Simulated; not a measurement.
# Ba2Y2Fe8O16Be, r2SCAN: a self-consistent calculation at fixed positions

Program: an electronic-structure code (development build), plane waves with its own PAW datasets. The cell is a crystal's, with a point defect. It was generated, and needn't be a real material.

## Input

Lengths are in Å, energies in eV and positions fractional. Keys for the starting density, mixing and convergence are left out.

```yaml
crystal:
  lattice:
    - [8.278348, 4.703767, -0.182257]
    - [-2.678607, 4.563743, -0.000989]
    - [-0.12912, -0.076175, 7.672913]
  atoms:
    - { symbol: Ba, position: [0.99402, 0.99904, 0.994879] }
    - { symbol: Ba, position: [0.502434, 0.49921, 0.998537] }
    - { symbol: "Y", position: [0.003263, 0.995908, 0.495852] }
    - { symbol: "Y", position: [0.50278, 0.504975, 0.493201] }
    - { symbol: Fe, position: [0.166593, 0.501441, 0.238314] }
    - { symbol: Fe, position: [0.669726, 0.999817, 0.238675] }
    - { symbol: Fe, position: [0.162929, 0.491865, 0.761522] }
    - { symbol: Fe, position: [0.66805, 0.005024, 0.757528] }
    - { symbol: Fe, position: [0.334491, 0.000682, 0.763164] }
    - { symbol: Fe, position: [0.837199, 0.493781, 0.768035] }
    - { symbol: Fe, position: [0.334648, 0.01148, 0.231405] }
    - { symbol: Fe, position: [0.833607, 0.495925, 0.23129] }
    - { symbol: O, position: [0.167245, 0.499454, 0.003602] }
    - { symbol: O, position: [0.664962, 0.002094, 0.006455] }
    - { symbol: O, position: [0.330398, 0.996568, 0.005567] }
    - { symbol: O, position: [0.826293, 0.501786, 0.003778] }
    - { symbol: O, position: [0.162373, 0.83735, 0.313149] }
    - { symbol: O, position: [0.658282, 0.324502, 0.315234] }
    - { symbol: O, position: [0.995597, 0.326983, 0.310355] }
    - { symbol: O, position: [0.498068, 0.831358, 0.31437] }
    - { symbol: O, position: [0.345179, 0.325983, 0.305478] }
    - { symbol: O, position: [0.832779, 0.826848, 0.313435] }
    - { symbol: O, position: [0.005107, 0.667668, 0.691299] }
    - { symbol: O, position: [0.500965, 0.171504, 0.686299] }
    - { symbol: O, position: [0.335342, 0.667531, 0.700875] }
    - { symbol: O, position: [0.83234, 0.167063, 0.689423] }
    - { symbol: O, position: [0.165895, 0.173671, 0.689852] }
    - { symbol: O, position: [0.662823, 0.664202, 0.690943] }
    - { symbol: Be, position: [0.72624, 0.200631, 0.481941] }
kpoints:
  mp_grid: { grid: [2, 4, 3], shift: [0.0, 0.0, 0.0] }
magnetization:
  spin_polarized: false
scf:
  occupations: { method: fermi_dirac }
  lower_state_search: "off"
hamiltonian:
  pseudopotentials: { kind: paw }
  xc: r2scan
basis:
  ecutwfc: 500
```

## Result

- Free energy: -64728.1787 eV per cell, -2232.0062 eV per atom (its zero depends on the PAW datasets)
- Energy extrapolated to zero smearing: -64727.7773 eV per cell
- Valence electrons: 268
- k-points at the start of the run: 14
- Spin: not polarised

Electrons near each atom are the smooth valence density's integral over a sphere (radii in Å: Ba 1.40, Y 1.40, Fe 1.40, O 0.95, Be 1.31). The spheres may overlap, only waves up to 11 Å⁻¹ are summed, and the values aren't ionic charges.

| Atom | Electrons |
|---|---|
| Ba 1 | 7.33 |
| Ba 2 | 7.33 |
| Y 3 | 8.93 |
| Y 4 | 8.98 |
| Fe 5 | 16.34 |
| Fe 6 | 16.86 |
| Fe 7 | 16.72 |
| Fe 8 | 16.54 |
| Fe 9 | 16.44 |
| Fe 10 | 16.52 |
| Fe 11 | 16.85 |
| Fe 12 | 16.71 |
| O 13 | 5.68 |
| O 14 | 5.68 |
| O 15 | 5.71 |
| O 16 | 5.73 |
| O 17 | 5.69 |
| O 18 | 5.86 |
| O 19 | 5.70 |
| O 20 | 5.70 |
| O 21 | 5.75 |
| O 22 | 5.72 |
| O 23 | 5.72 |
| O 24 | 5.69 |
| O 25 | 5.69 |
| O 26 | 5.78 |
| O 27 | 5.75 |
| O 28 | 5.70 |
| Be 29 | 2.90 |

Long-wave Fourier components of the smooth valence density, as its integral over the cell times exp(-iG·r), in electrons:

| h k l | d, Å | Re | Im |
|---|---|---|---|
| 1 0 0 | 9.515 | -0.39 | 2.53 |
| 0 0 1 | 7.669 | 3.72 | -0.84 |
| 1 0 -1 | 6.087 | 0.11 | -2.45 |
| 1 0 1 | 5.861 | 1.35 | -0.39 |
| 0 1 0 | 5.291 | 0.56 | -3.98 |
| 2 0 0 | 4.758 | -36.6 | -0.67 |
| 1 -1 0 | 4.652 | -38.6 | -0.39 |
| 1 1 0 | 4.597 | -36.6 | 0.97 |
| 0 1 -1 | 4.357 | -1.69 | 1.43 |
| 0 1 1 | 4.354 | -1.61 | -0.15 |
| 2 0 -1 | 4.115 | -19.6 | 2.92 |
| 1 -1 -1 | 4.010 | -15.5 | 0.21 |
| 1 1 -1 | 3.977 | -19.8 | -2.16 |
| 2 0 1 | 3.974 | -17.7 | 3.43 |

This state isn't known to be the ground state.
